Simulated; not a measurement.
# B3BiO6, r2SCAN: a self-consistent calculation at fixed positions

Program: an electronic-structure code (development build), plane waves with its own PAW datasets. The cell is strained, with displaced atoms. It was generated, and needn't be a real material.

## Input

Lengths are in Å, energies in eV and positions fractional. Keys for the starting density, mixing and convergence are left out.

```yaml
crystal:
  lattice:
    - [3.500684, 2.417217, 0.012755]
    - [3.528817, -2.457312, -0.023041]
    - [1.740079, -0.054808, -6.116008]
  atoms:
    - { symbol: B, position: [0.722761, 0.284831, 0.490163] }
    - { symbol: B, position: [0.310422, 0.185623, 0.305343] }
    - { symbol: B, position: [0.802607, 0.69801, 0.688136] }
    - { symbol: Bi, position: [0.994658, 0.004483, 0.997345] }
    - { symbol: O, position: [0.404045, 0.313161, 0.449064] }
    - { symbol: O, position: [0.685049, 0.606784, 0.5489] }
    - { symbol: O, position: [0.501671, 0.089985, 0.117694] }
    - { symbol: O, position: [0.92034, 0.500163, 0.879641] }
    - { symbol: O, position: [0.790442, 0.023655, 0.680913] }
    - { symbol: O, position: [0.977046, 0.201103, 0.318051] }
kpoints:
  mp_grid: { grid: [5, 5, 3], shift: [0.5, 0.5, 0.0] }
magnetization:
  spin_polarized: false
scf:
  occupations: { method: cold, width: 0.021 }
  lower_state_search: "off"
hamiltonian:
  pseudopotentials: { kind: paw }
  xc: r2scan
basis:
  ecutwfc: 500
```

## Result

- Free energy: -16298.9208 eV per cell, -1629.8921 eV per atom (its zero depends on the PAW datasets)
- Energy extrapolated to zero smearing: -16298.9208 eV per cell
- Valence electrons: 60
- k-points at the start of the run: 38
- Spin: not polarised

Electrons near each atom are the smooth valence density's integral over a sphere (radii in Å: B 1.15, Bi 1.40, O 0.95). The spheres may overlap, only waves up to 11 Å⁻¹ are summed, and the values aren't ionic charges.

| Atom | Electrons |
|---|---|
| B 1 | 5.74 |
| B 2 | 5.47 |
| B 3 | 5.63 |
| Bi 4 | 12.91 |
| O 5 | 6.10 |
| O 6 | 6.11 |
| O 7 | 6.00 |
| O 8 | 5.95 |
| O 9 | 6.09 |
| O 10 | 6.13 |

Long-wave Fourier components of the smooth valence density, as the integral over the cell of the density times exp(-iG·r), in electrons:

| h k l | d, Å | Re | Im |
|---|---|---|---|
| 0 0 1 | 6.113 | 1.20 | 0.04 |
| 0 1 0 | 3.966 | 9.37 | -11.7 |
| 1 0 0 | 3.940 | 8.88 | 11.9 |
| 0 1 1 | 3.627 | 1.41 | -1.71 |
| 1 0 1 | 3.561 | 2.10 | 1.38 |
| 1 1 0 | 3.379 | 0.77 | 0.46 |
| 1 1 1 | 3.376 | 1.03 | -0.13 |
| 1 0 -1 | 3.108 | 19.9 | -7.54 |
| 0 1 -1 | 3.092 | 19.8 | 6.71 |
| 0 0 2 | 3.057 | 9.63 | 0.39 |
| 1 1 -1 | 2.663 | 3.35 | 0.53 |
| 1 1 2 | 2.660 | 9.97 | 0.54 |
| 0 1 2 | 2.654 | 4.61 | -7.40 |
| 1 0 2 | 2.610 | 4.32 | 8.08 |

This state isn't known to be the ground state.
